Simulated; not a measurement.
# F2Sr2Se2Cu2, a composed functional: a self-consistent calculation at fixed positions

Program: an electronic-structure code (development build), plane waves with its own PAW datasets. The cell matches entry 1528748 of the Crystallography Open Database, at 0.969 times its volume per atom.

## Input

Lengths are in Å, energies in eV and positions fractional. Keys for the starting density, mixing and convergence are left out.

```yaml
crystal:
  lattice:
    - [4.02058295, 0.0, 0.0]
    - [0.0, 4.02058295, 0.0]
    - [0.0, 0.0, 8.74969098]
  atoms:
    - { symbol: F, position: [0.25, 0.75, 0.5] }
    - { symbol: F, position: [0.75, 0.25, 0.5] }
    - { symbol: Sr, position: [0.25, 0.25, 0.1601] }
    - { symbol: Sr, position: [0.75, 0.75, 0.8399] }
    - { symbol: Se, position: [0.25, 0.25, 0.6708] }
    - { symbol: Se, position: [0.75, 0.75, 0.3292] }
    - { symbol: Cu, position: [0.25, 0.75, 0.0] }
    - { symbol: Cu, position: [0.75, 0.25, 0.0] }
kpoints:
  mp_grid: { grid: [5, 5, 2], shift: [0.5, 0.5, 0.0] }
magnetization:
  spin_polarized: false
scf:
  occupations: { method: fermi_dirac, width: 0.0254 }
  lower_state_search: "off"
hamiltonian:
  pseudopotentials: { kind: paw }
  xc: { exchange: slater, correlation: vwn5 }
basis:
  ecutwfc: 420
```

## Result

- Free energy: -32349.4875 eV per cell, -4043.6859 eV per atom (its zero depends on the PAW datasets)
- Energy extrapolated to zero smearing: -32349.4768 eV per cell
- Valence electrons: 104
- k-points at the start of the run: 12
- Spin: not polarised

Electrons near each atom are the smooth valence density's integral over a sphere (radii in Å: F 0.96, Sr 1.40, Se 1.40, Cu 1.40). The spheres may overlap, only waves up to 11 Å⁻¹ are summed, and the values aren't ionic charges.

| Atom | Electrons |
|---|---|
| F 1 | 6.54 |
| F 2 | 6.54 |
| Sr 3 | 8.46 |
| Sr 4 | 8.46 |
| Se 5 | 14.59 |
| Se 6 | 14.59 |
| Cu 7 | 18.76 |
| Cu 8 | 18.76 |

Long-wave Fourier components of the smooth valence density, as its integral over the cell times exp(-iG·r), in electrons:

| h k l | d, Å | Re | Im |
|---|---|---|---|
| 0 0 1 | 8.750 | 18.0 | 0.00 |
| 0 0 2 | 4.375 | 25.8 | 0.00 |
| 0 1 1 | 3.653 | 11.7 | 0.00 |
| 0 1 -1 | 3.653 | -11.7 | 0.00 |
| 1 0 1 | 3.653 | 11.7 | 0.00 |
| 1 0 -1 | 3.653 | -11.7 | 0.00 |
| 0 1 2 | 2.960 | -26.1 | 0.00 |
| 0 1 -2 | 2.960 | 26.1 | 0.00 |
| 1 0 2 | 2.960 | -26.1 | 0.00 |
| 1 0 -2 | 2.960 | 26.1 | 0.00 |
| 0 0 3 | 2.917 | 30.3 | 0.00 |
| 1 1 0 | 2.843 | 9.60 | 0.00 |
| 1 -1 0 | 2.843 | -9.60 | 0.00 |
| 1 1 1 | 2.704 | 22.6 | 0.00 |

This state isn't known to be the ground state.
